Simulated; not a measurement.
# SmO2, PBEsol: a self-consistent calculation at fixed positions

Program: an electronic-structure code (development build), plane waves with its own PAW datasets. The system is an isolated atom, molecule or cluster in a periodic box.

## Input

Lengths are in Å, energies in eV and positions fractional. Keys for the starting density, mixing and convergence are left out.

```yaml
crystal:
  lattice:
    - [12.679461, 0.0, 0.0]
    - [0.0, 12.679461, 0.0]
    - [0.0, 0.0, 12.679461]
  atoms:
    - { symbol: Sm, position: [0.5, 0.5, 0.5] }
    - { symbol: O, position: [0.5, 0.5, 0.672484232] }
    - { symbol: O, position: [0.5, 0.5, 0.327515768] }
kpoints:
  mp_grid: { grid: [1, 1, 1], shift: [0.0, 0.0, 0.0] }
magnetization:
  spin_polarized: false
scf:
  occupations: { method: fermi_dirac, width: 0.0377 }
  lower_state_search: "off"
hamiltonian:
  pseudopotentials: { kind: paw }
  xc: pbesol
basis:
  ecutwfc: 420
```

## Result

- Free energy: -9258.4485 eV per cell, -3086.1495 eV per atom (its zero depends on the PAW datasets)
- Energy extrapolated to zero smearing: -9258.3227 eV per cell
- Valence electrons: 28
- k-points at the start of the run: 1
- Spin: not polarised

Electrons near each atom are the smooth valence density's integral over a sphere (radii in Å: Sm 1.40, O 0.95). The spheres may overlap, only waves up to 11 Å⁻¹ are summed, and the values aren't ionic charges.

| Atom | Electrons |
|---|---|
| Sm 1 | 13.80 |
| O 2 | 5.38 |
| O 3 | 5.38 |

Long-wave Fourier components of the smooth valence density, as its integral over the cell times exp(-iG·r), in electrons:

| h k l | d, Å | Re | Im |
|---|---|---|---|
| 0 0 1 | 12.680 | -20.3 | 0.00 |
| 0 1 0 | 12.680 | -27.2 | 0.00 |
| 1 0 0 | 12.680 | -27.2 | 0.00 |
| 0 1 1 | 8.966 | 19.7 | 0.00 |
| 0 1 -1 | 8.966 | 19.7 | 0.00 |
| 1 0 1 | 8.966 | 19.7 | 0.00 |
| 1 0 -1 | 8.966 | 19.7 | 0.00 |
| 1 1 0 | 8.966 | 26.5 | 0.00 |
| 1 -1 0 | 8.966 | 26.5 | 0.00 |
| 1 1 1 | 7.321 | -19.2 | 0.00 |
| 1 1 -1 | 7.321 | -19.2 | 0.00 |
| 1 -1 1 | 7.321 | -19.2 | 0.00 |
| 1 -1 -1 | 7.321 | -19.2 | 0.00 |
| 0 0 2 | 6.340 | 5.99 | 0.00 |

This state isn't known to be the ground state.
